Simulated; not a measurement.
# NaCrSe2, a composed functional: a self-consistent calculation at fixed positions

Program: an electronic-structure code (development build), plane waves with its own PAW datasets. The cell is a slab in vacuum. It was generated, and needn't be a real material.

## Input

Lengths are in Å, energies in eV and positions fractional. Keys for the starting density, mixing and convergence are left out.

```yaml
crystal:
  lattice:
    - [7.13305, 0.0, 0.0]
    - [-1.153554, -3.489449, 0.0]
    - [0.0, 0.0, 12.465039]
  atoms:
    - { symbol: Na, position: [0.47364, 0.939627, 0.231036] }
    - { symbol: Cr, position: [0.983686, 0.164285, 0.090296] }
    - { symbol: Se, position: [0.758371, 0.605977, 0.162078] }
    - { symbol: Se, position: [0.174596, 0.788663, 0.023932] }
kpoints:
  mp_grid: { grid: [3, 5, 1], shift: [0.0, 0.0, 0.0] }
magnetization:
  spin_polarized: true
scf:
  occupations: { method: fermi_dirac }
hamiltonian:
  pseudopotentials: { kind: paw }
  xc: { exchange: r2scan, correlation: pbesol }
basis:
  ecutwfc: 500
```

## Result

- Free energy: -15846.9534 eV per cell, -3961.7384 eV per atom (its zero depends on the PAW datasets)
- Energy extrapolated to zero smearing: -15846.9322 eV per cell
- Valence electrons: 55
- k-points at the start of the run: 8
- Spin: collinear
- Total spin moment of the cell: about 3.0 μB

Electrons near each atom are the smooth valence density's integral over a sphere (radii in Å: Na 1.40, Cr 1.40, Se 1.40). The spheres may overlap, only waves up to 11 Å⁻¹ are summed, and the values aren't ionic charges. The spin moments are the program's own, from other spheres that don't overlap.

| Atom | Electrons | Spin moment, μB |
|---|---|---|
| Na 1 | 8.19 | 0.00 |
| Cr 2 | 13.15 | 3.00 |
| Se 3 | 15.14 | -0.12 |
| Se 4 | 15.10 | -0.20 |

Long-wave Fourier components of the smooth valence density, as the integral over the cell of the density times exp(-iG·r), in electrons:

| h k l | d, Å | Re | Im |
|---|---|---|---|
| 0 0 1 | 12.465 | 36.3 | -31.5 |
| 1 0 0 | 6.773 | 12.1 | 1.72 |
| 0 0 2 | 6.232 | 4.74 | -30.7 |
| 1 0 1 | 5.951 | 26.1 | -4.77 |
| 1 0 -1 | 5.951 | 6.23 | -3.83 |
| 1 0 2 | 4.586 | 26.7 | -26.8 |
| 1 0 -2 | 4.586 | 8.35 | -5.04 |
| 0 0 3 | 4.155 | -5.46 | -10.7 |
| 1 -1 0 | 3.595 | -4.64 | -7.16 |
| 1 0 3 | 3.542 | 3.82 | -40.4 |
| 1 0 -3 | 3.542 | 7.11 | -2.18 |
| 0 1 0 | 3.489 | 5.12 | 13.0 |
| 1 -1 1 | 3.454 | -5.58 | -5.01 |
| 1 -1 -1 | 3.454 | 0.64 | -4.92 |

This state isn't known to be the ground state.
